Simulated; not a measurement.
# La3In, r2SCAN: a self-consistent calculation at fixed positions

Program: an electronic-structure code (development build), plane waves with its own PAW datasets. The cell is a known structure type with other elements put in, at an estimated volume, with no exact symmetry. It was generated, and needn't be a real material.

## Input

Lengths are in Å, energies in eV and positions fractional. Keys for the starting density, mixing and convergence are left out.

```yaml
crystal:
  lattice:
    - [5.01905497, 0.04908123, 0.00016337]
    - [0.04908123, 5.01119719, -0.022881]
    - [0.00016337, -0.022881, 4.96147145]
  atoms:
    - { symbol: La, position: [0.963531, 0.489332, 0.53497] }
    - { symbol: La, position: [0.481238, 0.98159, 0.490577] }
    - { symbol: La, position: [0.483001, 0.462442, 0.971124] }
    - { symbol: In, position: [0.015746, 0.984528, 0.042565] }
kpoints:
  mp_grid: { grid: [4, 4, 4], shift: [0.5, 0.0, 0.0] }
magnetization:
  spin_polarized: false
scf:
  occupations: { method: fermi_dirac }
  lower_state_search: "off"
hamiltonian:
  pseudopotentials: { kind: paw }
  xc: r2scan
basis:
  ecutwfc: 500
```

## Result

- Free energy: -24407.2353 eV per cell, -6101.8088 eV per atom (its zero depends on the PAW datasets)
- Energy extrapolated to zero smearing: -24407.1560 eV per cell
- Valence electrons: 46
- k-points at the start of the run: 32
- Spin: not polarised

Electrons near each atom are the smooth valence density's integral over a sphere (radii in Å: La 1.40, In 1.40). The spheres may overlap, only waves up to 11 Å⁻¹ are summed, and the values aren't ionic charges.

| Atom | Electrons |
|---|---|
| La 1 | 8.32 |
| La 2 | 8.32 |
| La 3 | 8.33 |
| In 4 | 11.54 |

Long-wave Fourier components of the smooth valence density, as its integral over the cell times exp(-iG·r), in electrons:

| h k l | d, Å | Re | Im |
|---|---|---|---|
| 1 0 0 | 5.018 | 3.02 | -1.04 |
| 0 1 0 | 5.010 | 3.33 | -0.34 |
| 0 0 1 | 4.961 | 2.89 | -0.30 |
| 1 1 0 | 3.581 | 3.70 | -0.99 |
| 0 1 -1 | 3.542 | 2.88 | 3.99 |
| 1 0 1 | 3.529 | 3.18 | -3.71 |
| 1 0 -1 | 3.528 | 4.02 | -0.05 |
| 1 -1 0 | 3.511 | 3.52 | -3.15 |
| 0 1 1 | 3.509 | 3.99 | -5.12 |
| 1 1 -1 | 2.913 | 17.6 | 5.01 |
| 1 1 1 | 2.895 | 17.4 | 1.25 |
| 1 -1 1 | 2.875 | 17.4 | -3.02 |
| 1 -1 -1 | 2.857 | 17.5 | 0.54 |
| 2 0 0 | 2.509 | 14.0 | 1.20 |

This state isn't known to be the ground state.
